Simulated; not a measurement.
# AlTiCu2, PBE: a self-consistent calculation at fixed positions

Program: an electronic-structure code (development build), plane waves with its own PAW datasets. The cell is strained, with displaced atoms. It was generated, and needn't be a real material.

## Input

Lengths are in Å, energies in eV and positions fractional. Keys for the starting density, mixing and convergence are left out.

```yaml
crystal:
  lattice:
    - [0.027769, 2.96608, 2.973092]
    - [3.013829, 0.001797, 2.999065]
    - [3.011989, 2.990212, 0.003637]
  atoms:
    - { symbol: Al, position: [0.070827, 0.956165, 0.984919] }
    - { symbol: Ti, position: [0.486829, 0.529614, 0.500246] }
    - { symbol: Cu, position: [0.233579, 0.204758, 0.288419] }
    - { symbol: Cu, position: [0.781202, 0.743827, 0.74102] }
kpoints:
  mp_grid: { grid: [5, 5, 5], shift: [0.0, 0.5, 0.5] }
magnetization:
  spin_polarized: false
scf:
  occupations: { method: fermi_dirac }
  lower_state_search: "off"
hamiltonian:
  pseudopotentials: { kind: paw }
  xc: pbe
basis:
  ecutwfc: 420
```

## Result

- Free energy: -16288.2729 eV per cell, -4072.0682 eV per atom (its zero depends on the PAW datasets)
- Energy extrapolated to zero smearing: -16288.2379 eV per cell
- Valence electrons: 53
- k-points at the start of the run: 63
- Spin: not polarised

Electrons near each atom are the smooth valence density's integral over a sphere (radii in Å: Al 1.40, Ti 1.40, Cu 1.40). The spheres may overlap, only waves up to 11 Å⁻¹ are summed, and the values aren't ionic charges.

| Atom | Electrons |
|---|---|
| Al 1 | 2.44 |
| Ti 2 | 11.13 |
| Cu 3 | 19.00 |
| Cu 4 | 18.98 |

Long-wave Fourier components of the smooth valence density, as the integral over the cell of the density times exp(-iG·r), in electrons:

| h k l | d, Å | Re | Im |
|---|---|---|---|
| 1 1 1 | 3.461 | -11.0 | 0.70 |
| 0 1 0 | 3.459 | -3.37 | 2.40 |
| 0 0 1 | 3.456 | -11.8 | 0.53 |
| 1 0 0 | 3.419 | -2.66 | -1.29 |
| 0 1 1 | 2.999 | -21.4 | -3.19 |
| 1 1 0 | 2.984 | -20.1 | -4.09 |
| 1 0 1 | 2.977 | -21.1 | 4.45 |
| 1 2 1 | 2.126 | 27.4 | 2.73 |
| 1 1 2 | 2.122 | 28.6 | -2.20 |
| 0 1 -1 | 2.116 | 27.0 | 4.77 |
| 1 0 -1 | 2.105 | 27.4 | 1.51 |
| 1 -1 0 | 2.104 | 27.8 | -3.47 |
| 2 1 1 | 2.100 | 27.6 | -0.60 |
| 1 2 2 | 1.814 | -2.23 | 1.36 |

This state isn't known to be the ground state.
